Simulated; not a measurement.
# NbF4Al, BLYP +U with spin-orbit coupling: a self-consistent calculation at fixed positions

Program: an electronic-structure code (development build), plane waves with its own PAW datasets. The cell is a crystal's, with a point defect. It was generated, and needn't be a real material.

## Input

Lengths are in Å, energies in eV and positions fractional. Keys for the starting density, mixing and convergence are left out.

```yaml
crystal:
  lattice:
    - [0.089682, 4.338943, 0.016124]
    - [4.251949, 0.089682, -0.004539]
    - [2.175332, 2.198267, -4.311901]
  atoms:
    - { symbol: Nb, position: [0.029894, 0.024329, 0.977559], spin: 1, spin_axis: [-0.02469, 0.97783, -0.20792] }
    - { symbol: F, position: [0.480303, 0.975611, 0.01318] }
    - { symbol: F, position: [0.034813, 0.471927, 0.008414] }
    - { symbol: F, position: [0.183229, 0.214005, 0.549059] }
    - { symbol: F, position: [0.80536, 0.792446, 0.463989] }
    - { symbol: Al, position: [0.301723, 0.900709, 0.462832] }
kpoints:
  mp_grid: { grid: [5, 5, 4], shift: [0.5, 0.0, 0.5] }
magnetization:
  noncollinear: true
  spin_orbit: true
scf:
  occupations: { method: methfessel_paxton, width: 0.1122 }
hamiltonian:
  pseudopotentials: { kind: paw_fr }
  xc: blyp
  hubbard:
    projectors: all-electron-ortho-atomic
    sites: [{ species: Nb, l: d, u_eff: 3.61 }]
basis:
  ecutwfc: 420
```

## Result

- Free energy: -8347.5204 eV per cell, -1391.2534 eV per atom (its zero depends on the PAW datasets)
- Energy extrapolated to zero smearing: -8347.5208 eV per cell
- Valence electrons: 44
- k-points at the start of the run: 100
- Spin: spinor wavefunctions
- Total spin moment of the cell: about (-0.4, 1.6, 2.4) μB

Electrons near each atom are the smooth valence density's integral over a sphere (radii in Å: Nb 1.40, F 0.96, Al 1.40). The spheres may overlap, only waves up to 11 Å⁻¹ are summed, and the values aren't ionic charges. The spin moments are the program's own, under a smooth weight round each atom that overlaps its neighbours', so an atom can show some of a neighbour's spin and they needn't add up to the total.

| Atom | Electrons | Spin moment (x, y, z), μB |
|---|---|---|
| Nb 1 | 11.98 | -0.26, 0.99, 1.41 |
| F 2 | 6.78 | -0.04, 0.14, 0.20 |
| F 3 | 6.78 | -0.04, 0.17, 0.24 |
| F 4 | 6.95 | -0.04, 0.16, 0.23 |
| F 5 | 6.73 | -0.02, 0.09, 0.12 |
| Al 6 | 3.38 | -0.01, 0.03, 0.04 |

Eigenvalues of the Hubbard occupation matrices (spin and orbital together):

- Nb 1 4d: 0.07 0.08 0.08 0.15 0.16 0.17 0.18 0.93 0.95 0.98

Long-wave Fourier components of the smooth valence density, as its integral over the cell times exp(-iG·r), in electrons:

| h k l | d, Å | Re | Im |
|---|---|---|---|
| 0 0 1 | 4.318 | 8.40 | 0.70 |
| 1 0 0 | 3.887 | 12.6 | -4.34 |
| 1 0 1 | 3.863 | 7.06 | -1.41 |
| 0 1 1 | 3.816 | 8.14 | -1.16 |
| 0 1 0 | 3.809 | 11.9 | -0.86 |
| 1 1 1 | 3.100 | 6.11 | -1.78 |
| 1 -1 0 | 2.973 | 6.76 | 2.42 |
| 1 1 0 | 2.523 | -12.2 | -3.37 |
| 1 1 2 | 2.514 | -13.8 | 0.35 |
| 1 -1 -1 | 2.457 | -12.8 | -0.42 |
| 1 -1 1 | 2.441 | -13.1 | 3.19 |
| 1 0 -1 | 2.406 | -0.75 | -3.79 |
| 1 0 2 | 2.390 | 3.56 | -0.88 |
| 0 1 2 | 2.386 | 2.55 | 0.51 |

This state isn't known to be the ground state.
